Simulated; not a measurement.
# Pt2Ga4, PBE: a self-consistent calculation at fixed positions

Program: an electronic-structure code (development build), plane waves with its own PAW datasets. The cell is a known structure type with other elements put in, at an estimated volume. It was generated, and needn't be a real material.

## Input

Lengths are in Å, energies in eV and positions fractional. Keys for the starting density, mixing and convergence are left out.

```yaml
crystal:
  lattice:
    - [6.145813, 0.0, 0.0]
    - [0.0, 5.731265, 0.0]
    - [0.0, 0.0, 2.88993]
  atoms:
    - { symbol: Pt, position: [0.0, 0.0, 0.0] }
    - { symbol: Pt, position: [0.5, 0.5, 0.5] }
    - { symbol: Ga, position: [0.625, 0.17, 0.0] }
    - { symbol: Ga, position: [0.375, 0.83, 0.0] }
    - { symbol: Ga, position: [0.125, 0.33, 0.5] }
    - { symbol: Ga, position: [0.875, 0.67, 0.5] }
kpoints:
  mp_grid: { grid: [3, 3, 6], shift: [0.0, 0.0, 0.0] }
magnetization:
  spin_polarized: false
scf:
  occupations: { method: gaussian, width: 0.1309 }
  lower_state_search: "off"
hamiltonian:
  pseudopotentials: { kind: paw }
  xc: pbe
basis:
  ecutwfc: 420
```

## Result

- Free energy: -40179.9169 eV per cell, -6696.6528 eV per atom (its zero depends on the PAW datasets)
- Energy extrapolated to zero smearing: -40179.8996 eV per cell
- Valence electrons: 88
- k-points at the start of the run: 16
- Spin: not polarised

Electrons near each atom are the smooth valence density's integral over a sphere (radii in Å: Pt 1.40, Ga 1.40). The spheres may overlap, only waves up to 11 Å⁻¹ are summed, and the values aren't ionic charges.

| Atom | Electrons |
|---|---|
| Pt 1 | 17.29 |
| Pt 2 | 17.29 |
| Ga 3 | 12.26 |
| Ga 4 | 12.26 |
| Ga 5 | 12.26 |
| Ga 6 | 12.26 |

Long-wave Fourier components of the smooth valence density, as its integral over the cell times exp(-iG·r), in electrons:

| h k l | d, Å | Re | Im |
|---|---|---|---|
| 1 1 0 | 4.191 | 13.1 | 0.00 |
| 1 -1 0 | 4.191 | 13.1 | 0.00 |
| 2 0 0 | 3.073 | 22.2 | 0.00 |
| 0 2 0 | 2.866 | 1.86 | 0.00 |
| 2 1 0 | 2.708 | -29.9 | 0.00 |
| 2 -1 0 | 2.708 | 29.9 | 0.00 |
| 1 0 1 | 2.615 | -4.84 | 0.00 |
| 1 0 -1 | 2.615 | -4.84 | 0.00 |
| 1 2 0 | 2.597 | 19.9 | 0.00 |
| 1 -2 0 | 2.597 | -19.9 | 0.00 |
| 0 1 1 | 2.580 | 34.5 | 0.00 |
| 0 1 -1 | 2.580 | 34.5 | 0.00 |
| 1 1 1 | 2.379 | 19.4 | 0.00 |
| 1 1 -1 | 2.379 | 19.4 | 0.00 |

This state isn't known to be the ground state.
